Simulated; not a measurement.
# Os2Si2La, r2SCAN: a self-consistent calculation at fixed positions

Program: an electronic-structure code (development build), plane waves with its own PAW datasets. The cell matches entry 1538243 of the Crystallography Open Database, at 0.989 times its volume per atom.

## Input

Lengths are in Å, energies in eV and positions fractional. Keys for the starting density, mixing and convergence are left out.

```yaml
crystal:
  lattice:
    - [0.0, 4.184159, 0.0]
    - [4.184159, 0.0, 0.0]
    - [2.092079, 2.092079, -5.012073]
  atoms:
    - { symbol: Os, position: [0.75, 0.25, 0.5] }
    - { symbol: Os, position: [0.25, 0.75, 0.5] }
    - { symbol: Si, position: [0.375, 0.375, 0.25] }
    - { symbol: Si, position: [0.625, 0.625, 0.75] }
    - { symbol: La, position: [0.0, 0.0, 0.0] }
kpoints:
  mp_grid: { grid: [5, 5, 4], shift: [0.5, 0.5, 0.5] }
magnetization:
  spin_polarized: false
scf:
  occupations: { method: gaussian, width: 0.0408 }
  lower_state_search: "off"
hamiltonian:
  pseudopotentials: { kind: paw }
  xc: r2scan
basis:
  ecutwfc: 500
```

## Result

- Free energy: -30341.6622 eV per cell, -6068.3324 eV per atom (its zero depends on the PAW datasets)
- Energy extrapolated to zero smearing: -30341.6597 eV per cell
- Valence electrons: 51
- k-points at the start of the run: 30
- Spin: not polarised

Electrons near each atom are the smooth valence density's integral over a sphere (radii in Å: Os 1.40, Si 1.40, La 1.40). The spheres may overlap, only waves up to 11 Å⁻¹ are summed, and the values aren't ionic charges.

| Atom | Electrons |
|---|---|
| Os 1 | 15.08 |
| Os 2 | 15.08 |
| Si 3 | 3.98 |
| Si 4 | 3.98 |
| La 5 | 8.26 |

Long-wave Fourier components of the smooth valence density, as its integral over the cell times exp(-iG·r), in electrons:

| h k l | d, Å | Re | Im |
|---|---|---|---|
| 0 0 1 | 5.012 | -18.6 | 0.00 |
| 0 1 1 | 3.861 | 3.11 | 0.00 |
| 1 0 1 | 3.861 | 3.11 | 0.00 |
| 0 1 0 | 3.861 | 3.11 | 0.00 |
| 1 0 0 | 3.861 | 3.11 | 0.00 |
| 1 1 1 | 2.959 | -12.0 | 0.00 |
| 1 -1 0 | 2.959 | -12.0 | 0.00 |
| 0 1 -1 | 2.611 | 3.99 | 0.00 |
| 1 0 -1 | 2.611 | 3.99 | 0.00 |
| 0 1 2 | 2.611 | 3.99 | 0.00 |
| 1 0 2 | 2.611 | 3.99 | 0.00 |
| 1 1 0 | 2.548 | 17.9 | 0.00 |
| 1 1 2 | 2.548 | 17.9 | 0.00 |
| 1 -1 1 | 2.548 | 17.9 | 0.00 |

This state isn't known to be the ground state.
